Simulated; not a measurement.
# O2YbRb, a composed functional: a self-consistent calculation at fixed positions

Program: an electronic-structure code (development build), plane waves with its own PAW datasets. The cell is a known structure type with other elements put in, then strained and with its atoms displaced. It was generated, and needn't be a real material.

## Input

Lengths are in Å, energies in eV and positions fractional. Keys for the starting density, mixing and convergence are left out.

```yaml
crystal:
  lattice:
    - [1.827776, 2.998319, -0.038137]
    - [-1.754218, 2.95585, -0.032334]
    - [-0.035428, -2.061207, 6.6678]
  atoms:
    - { symbol: O, position: [0.230456, 0.198285, 0.687595] }
    - { symbol: O, position: [0.797895, 0.795297, 0.348626] }
    - { symbol: Yb, position: [0.535029, 0.524805, 0.498807] }
    - { symbol: Rb, position: [0.970132, 0.994869, 0.993634] }
kpoints:
  mp_grid: { grid: [6, 6, 3], shift: [0.5, 0.0, 0.0] }
magnetization:
  spin_polarized: false
scf:
  occupations: { method: methfessel_paxton, width: 0.0395 }
  lower_state_search: "off"
hamiltonian:
  pseudopotentials: { kind: paw }
  xc: { exchange: { rpw86: 0.81, rpbe: 0.19 }, correlation: vwn5 }
basis:
  ecutwfc: 420
```

## Result

- Free energy: -18442.0199 eV per cell, -4610.5050 eV per atom (its zero depends on the PAW datasets)
- Energy extrapolated to zero smearing: -18442.0199 eV per cell
- Valence electrons: 45
- k-points at the start of the run: 54
- Spin: not polarised

Electrons near each atom are the smooth valence density's integral over a sphere (radii in Å: O 0.95, Yb 1.40, Rb 1.40). The spheres may overlap, only waves up to 11 Å⁻¹ are summed, and the values aren't ionic charges.

| Atom | Electrons |
|---|---|
| O 1 | 5.66 |
| O 2 | 5.71 |
| Yb 3 | 22.14 |
| Rb 4 | 7.52 |

Long-wave Fourier components of the smooth valence density, as its integral over the cell times exp(-iG·r), in electrons:

| h k l | d, Å | Re | Im |
|---|---|---|---|
| 0 0 1 | 6.643 | -20.0 | 0.80 |
| 0 0 2 | 3.321 | 16.8 | 1.81 |
| 1 0 0 | 3.058 | -9.96 | 4.24 |
| 0 1 0 | 2.997 | -9.18 | 2.73 |
| 1 0 -1 | 2.974 | 11.2 | -3.27 |
| 1 1 -1 | 2.953 | -11.1 | 6.78 |
| 0 1 -1 | 2.912 | 11.1 | -3.82 |
| 1 1 0 | 2.833 | 10.8 | -4.43 |
| 1 0 1 | 2.616 | 24.2 | -3.68 |
| 0 1 1 | 2.582 | 23.8 | -2.50 |
| 1 1 -2 | 2.581 | 24.3 | -4.01 |
| 1 0 -2 | 2.465 | -5.35 | 4.46 |
| 0 1 -2 | 2.426 | -6.16 | 3.50 |
| 1 1 1 | 2.358 | -3.95 | 4.55 |

This state isn't known to be the ground state.
